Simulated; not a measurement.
# F3TiLa, a composed functional: a self-consistent calculation at fixed positions

Program: an electronic-structure code (development build), plane waves with its own PAW datasets. The cell is a known structure type with other elements put in, then strained and with its atoms displaced. It was generated, and needn't be a real material.

## Input

Lengths are in Å, energies in eV and positions fractional. Keys for the starting density, mixing and convergence are left out.

```yaml
crystal:
  lattice:
    - [3.934711, 0.012404, -0.027617]
    - [0.012404, 4.022188, -0.001035]
    - [-0.027617, -0.001035, 3.968033]
  atoms:
    - { symbol: F, position: [0.48631, 0.500389, 0.006955] }
    - { symbol: F, position: [0.004641, 0.493485, 0.475558] }
    - { symbol: F, position: [0.458672, 0.0036, 0.478726] }
    - { symbol: Ti, position: [0.483628, 0.492902, 0.525536], spin: 1.0 }
    - { symbol: La, position: [0.020777, 0.965437, 0.993332] }
kpoints:
  mp_grid: { grid: [3, 3, 3], shift: [0, 0, 0] }
magnetization:
  spin_polarized: true
scf:
  occupations: { method: fermi_dirac }
hamiltonian:
  pseudopotentials: { kind: paw }
  xc: { exchange: pbesol, correlation: pbesol, exx: { coeff: 0.198 } }
basis:
  ecutwfc: 420
```

## Result

The hybrid ran on the mesh above. Its free energy and density were then corrected to a 5×5×5 mesh, by adding the change that a PBEsol run showed between the two meshes.

- Free energy: -11072.3196 eV per cell, -2214.4639 eV per atom (its zero depends on the PAW datasets)
- Valence electrons: 44
- k-points at the start of the run: 14
- Spin: collinear
- Total spin moment of the cell: about 3.7 μB

Electrons near each atom are the smooth valence density's integral over a sphere (radii in Å: F 0.96, Ti 1.40, La 1.40). The spheres may overlap, only waves up to 11 Å⁻¹ are summed, and the values aren't ionic charges. The spin moments are the program's own, from other spheres that don't overlap.

| Atom | Electrons | Spin moment, μB |
|---|---|---|
| F 1 | 6.83 | 0.08 |
| F 2 | 6.83 | 0.07 |
| F 3 | 6.81 | 0.08 |
| Ti 4 | 12.04 | 1.28 |
| La 5 | 8.32 | 0.44 |

Long-wave Fourier components of the smooth valence density, as its integral over the cell times exp(-iG·r), in electrons:

| h k l | d, Å | Re | Im |
|---|---|---|---|
| 0 1 0 | 4.022 | -9.12 | 0.55 |
| 0 0 1 | 3.968 | -8.80 | -0.27 |
| 1 0 0 | 3.934 | -8.80 | -3.92 |
| 0 1 -1 | 2.825 | 5.27 | 2.10 |
| 0 1 1 | 2.824 | 5.20 | 0.77 |
| 1 1 0 | 2.821 | 5.48 | 0.50 |
| 1 0 -1 | 2.813 | 5.19 | 2.18 |
| 1 -1 0 | 2.804 | 5.34 | -1.43 |
| 1 0 1 | 2.774 | 4.85 | 0.41 |
| 1 1 -1 | 2.311 | 10.2 | -1.31 |
| 1 -1 -1 | 2.300 | 9.79 | -1.86 |
| 1 1 1 | 2.288 | 9.57 | 2.93 |
| 1 -1 1 | 2.280 | 9.45 | 2.35 |
| 0 2 0 | 2.011 | 18.4 | 1.18 |

This state isn't known to be the ground state.
